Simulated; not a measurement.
# Ni2F4, PBE: a self-consistent calculation at fixed positions

Program: an electronic-structure code (development build), plane waves with its own PAW datasets. The cell is strained, with displaced atoms. It was generated, and needn't be a real material.

## Input

Lengths are in Å, energies in eV and positions fractional. Keys for the starting density, mixing and convergence are left out.

```yaml
crystal:
  lattice:
    - [4.771298, 0.194127, -0.124775]
    - [0.194127, 4.493422, -0.041435]
    - [-0.082732, -0.027474, 3.117449]
  atoms:
    - { symbol: Ni, position: [0.988695, 0.96742, 0.01961] }
    - { symbol: Ni, position: [0.530885, 0.50256, 0.50578] }
    - { symbol: F, position: [0.237484, 0.282892, 0.934619] }
    - { symbol: F, position: [0.179912, 0.817753, 0.441055] }
    - { symbol: F, position: [0.73991, 0.684122, 0.003079] }
    - { symbol: F, position: [0.777861, 0.179821, 0.482033] }
kpoints:
  mp_grid: { grid: [4, 4, 6], shift: [0.5, 0.5, 0.5] }
magnetization:
  spin_polarized: false
scf:
  occupations: { method: fermi_dirac, width: 0.0587 }
  lower_state_search: "off"
hamiltonian:
  pseudopotentials: { kind: paw }
  xc: pbe
total_charge: -2
basis:
  ecutwfc: 420
```

## Result

- Free energy: -14891.2500 eV per cell, -2481.8750 eV per atom (its zero depends on the PAW datasets)
- Energy extrapolated to zero smearing: -14891.2185 eV per cell
- Valence electrons: 66
- k-points at the start of the run: 48
- Spin: not polarised

Electrons near each atom are the smooth valence density's integral over a sphere (radii in Å: Ni 1.38, F 0.96). The spheres may overlap, only waves up to 11 Å⁻¹ are summed, and the values aren't ionic charges.

| Atom | Electrons |
|---|---|
| Ni 1 | 19.17 |
| Ni 2 | 18.18 |
| F 3 | 6.76 |
| F 4 | 6.91 |
| F 5 | 6.85 |
| F 6 | 6.86 |

Long-wave Fourier components of the smooth valence density, as its integral over the cell times exp(-iG·r), in electrons:

| h k l | d, Å | Re | Im |
|---|---|---|---|
| 1 0 0 | 4.754 | 4.12 | 4.64 |
| 0 1 0 | 4.481 | 1.04 | 3.02 |
| 1 1 0 | 3.405 | 28.5 | 0.63 |
| 1 -1 0 | 3.134 | 30.1 | -5.71 |
| 0 0 1 | 3.114 | -0.12 | -1.70 |
| 1 0 -1 | 2.669 | 21.5 | 0.87 |
| 0 1 -1 | 2.575 | 14.6 | 6.03 |
| 1 0 1 | 2.545 | 23.1 | -4.51 |
| 0 1 1 | 2.540 | 21.3 | -0.66 |
| 2 0 0 | 2.377 | 6.44 | -6.24 |
| 1 1 -1 | 2.355 | -17.8 | 7.86 |
| 1 1 1 | 2.245 | -16.4 | -1.94 |
| 0 2 0 | 2.241 | 9.36 | 2.68 |
| 1 -1 -1 | 2.235 | 15.9 | -1.33 |

This state isn't known to be the ground state.
